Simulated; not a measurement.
# CdBrS, a composed functional: a self-consistent calculation at fixed positions

Program: an electronic-structure code (development build), plane waves with its own PAW datasets. The system is an isolated atom, molecule or cluster in a periodic box.

## Input

Lengths are in Å, energies in eV and positions fractional. Keys for the starting density, mixing and convergence are left out.

```yaml
crystal:
  lattice:
    - [12.081035, 0.0, 0.0]
    - [0.0, 8.77077, 0.0]
    - [0.0, 0.0, 8.423989]
  atoms:
    - { symbol: Cd, position: [0.482568838, 0.492559946, 0.504413296] }
    - { symbol: Br, position: [0.691471042, 0.575026007, 0.442468449] }
    - { symbol: S, position: [0.308528958, 0.424973993, 0.557531551] }
kpoints:
  mp_grid: { grid: [1, 1, 1], shift: [0, 0, 0] }
magnetization:
  spin_polarized: false
scf:
  occupations: { method: fermi_dirac }
hamiltonian:
  pseudopotentials: { kind: paw }
  xc:
    exchange: pbe
    correlation: pbe
    exx: [{ coeff: 0.167, omega: 1.175 }, { coeff: 0.14 }]
basis:
  ecutwfc: 420
```

## Result

- Free energy: -11941.8440 eV per cell, -3980.6147 eV per atom (its zero depends on the PAW datasets)
- Valence electrons: 33
- Spin: not polarised

Electrons near each atom are the smooth valence density's integral over a sphere (radii in Å: Cd 1.40, Br 1.40, S 1.32). The spheres may overlap, only waves up to 11 Å⁻¹ are summed, and the values aren't ionic charges.

| Atom | Electrons |
|---|---|
| Cd 1 | 18.72 |
| Br 2 | 5.96 |
| S 3 | 5.09 |

Long-wave Fourier components of the smooth valence density, as its integral over the cell times exp(-iG·r), in electrons:

| h k l | d, Å | Re | Im |
|---|---|---|---|
| 1 0 0 | 12.081 | -23.5 | -1.15 |
| 0 1 0 | 8.771 | -29.3 | -0.46 |
| 0 0 1 | 8.424 | -29.7 | 0.20 |
| 1 1 0 | 7.098 | 16.7 | 1.95 |
| 1 -1 0 | 7.098 | 26.6 | 0.58 |
| 1 0 1 | 6.910 | 25.5 | 0.86 |
| 1 0 -1 | 6.910 | 18.0 | 1.62 |
| 0 1 1 | 6.076 | 28.3 | 0.25 |
| 0 1 -1 | 6.076 | 24.8 | 0.75 |
| 2 0 0 | 6.040 | 9.16 | 3.26 |
| 1 1 1 | 5.428 | -19.7 | -1.52 |
| 1 1 -1 | 5.428 | -12.4 | -2.48 |
| 1 -1 1 | 5.428 | -26.6 | -0.35 |
| 1 -1 -1 | 5.428 | -21.8 | -0.93 |

This state isn't known to be the ground state.
